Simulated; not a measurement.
# IrCd2Na3O6, a composed functional: a self-consistent calculation at fixed positions

Program: an electronic-structure code (development build), plane waves with its own PAW datasets. The cell is a slab in vacuum. It was generated, and needn't be a real material.

## Input

Lengths are in Å, energies in eV and positions fractional. Keys for the starting density, mixing and convergence are left out.

```yaml
crystal:
  lattice:
    - [5.80282, 0.0, 0.0]
    - [1.006396, 5.788296, 0.0]
    - [0.0, 0.0, 21.19386893]
  atoms:
    - { symbol: Ir, position: [0.236765, 0.148097, 0.50939232] }
    - { symbol: Cd, position: [0.779405, 0.074724, 0.43163144] }
    - { symbol: Cd, position: [0.75812, 0.251638, 0.58485161] }
    - { symbol: Na, position: [0.057721, 0.539376, 0.40105938] }
    - { symbol: Na, position: [0.503626, 0.620756, 0.46903688] }
    - { symbol: Na, position: [0.970849, 0.697185, 0.54261609] }
    - { symbol: O, position: [0.384006, 0.264285, 0.42926051] }
    - { symbol: O, position: [0.577432, 0.964154, 0.52470181] }
    - { symbol: O, position: [0.140491, 0.085374, 0.59894062] }
    - { symbol: O, position: [0.968618, 0.329842, 0.49061748] }
    - { symbol: O, position: [0.183557, 0.868785, 0.45745464] }
    - { symbol: O, position: [0.380042, 0.452276, 0.56628263] }
kpoints:
  mp_grid: { grid: [3, 3, 1], shift: [0.0, 0.5, 0.0] }
magnetization:
  spin_polarized: false
scf:
  occupations: { method: cold, width: 0.0135 }
  lower_state_search: "off"
hamiltonian:
  pseudopotentials: { kind: paw }
  xc: { exchange: rpbe, correlation: lda }
efield:
  axis: 3
  dipole_correction: true
basis:
  ecutwfc: 420
```

## Result

- Free energy: -36633.2682 eV per cell, -3052.7724 eV per atom (its zero depends on the PAW datasets)
- Energy extrapolated to zero smearing: -36633.2685 eV per cell
- Valence electrons: 120
- k-points at the start of the run: 5
- Spin: not polarised

Electrons near each atom are the smooth valence density's integral over a sphere (radii in Å: Ir 1.40, Cd 1.40, Na 1.40, O 0.95). The spheres may overlap, only waves up to 11 Å⁻¹ are summed, and the values aren't ionic charges.

| Atom | Electrons |
|---|---|
| Ir 1 | 16.31 |
| Cd 2 | 18.61 |
| Cd 3 | 18.56 |
| Na 4 | 8.27 |
| Na 5 | 8.39 |
| Na 6 | 8.24 |
| O 7 | 5.57 |
| O 8 | 5.57 |
| O 9 | 5.49 |
| O 10 | 5.82 |
| O 11 | 5.58 |
| O 12 | 5.44 |

Long-wave Fourier components of the smooth valence density, as its integral over the cell times exp(-iG·r), in electrons:

| h k l | d, Å | Re | Im |
|---|---|---|---|
| 0 0 1 | 21.194 | -110 | 0.68 |
| 0 0 2 | 10.597 | 82.3 | -0.65 |
| 0 0 3 | 7.065 | -46.1 | -0.43 |
| 0 1 0 | 5.788 | 13.7 | -31.8 |
| 1 0 0 | 5.717 | 10.3 | 5.54 |
| 0 1 1 | 5.584 | -6.20 | 27.4 |
| 0 1 -1 | 5.584 | -19.9 | 28.4 |
| 1 0 1 | 5.520 | -10.4 | -4.81 |
| 1 0 -1 | 5.520 | -6.48 | -2.83 |
| 0 0 4 | 5.298 | 11.4 | 2.27 |
| 0 1 2 | 5.080 | 0.39 | -15.8 |
| 0 1 -2 | 5.080 | 22.4 | -19.6 |
| 1 0 2 | 5.032 | 6.71 | 0.37 |
| 1 0 -2 | 5.032 | 0.60 | -2.17 |

This state isn't known to be the ground state.
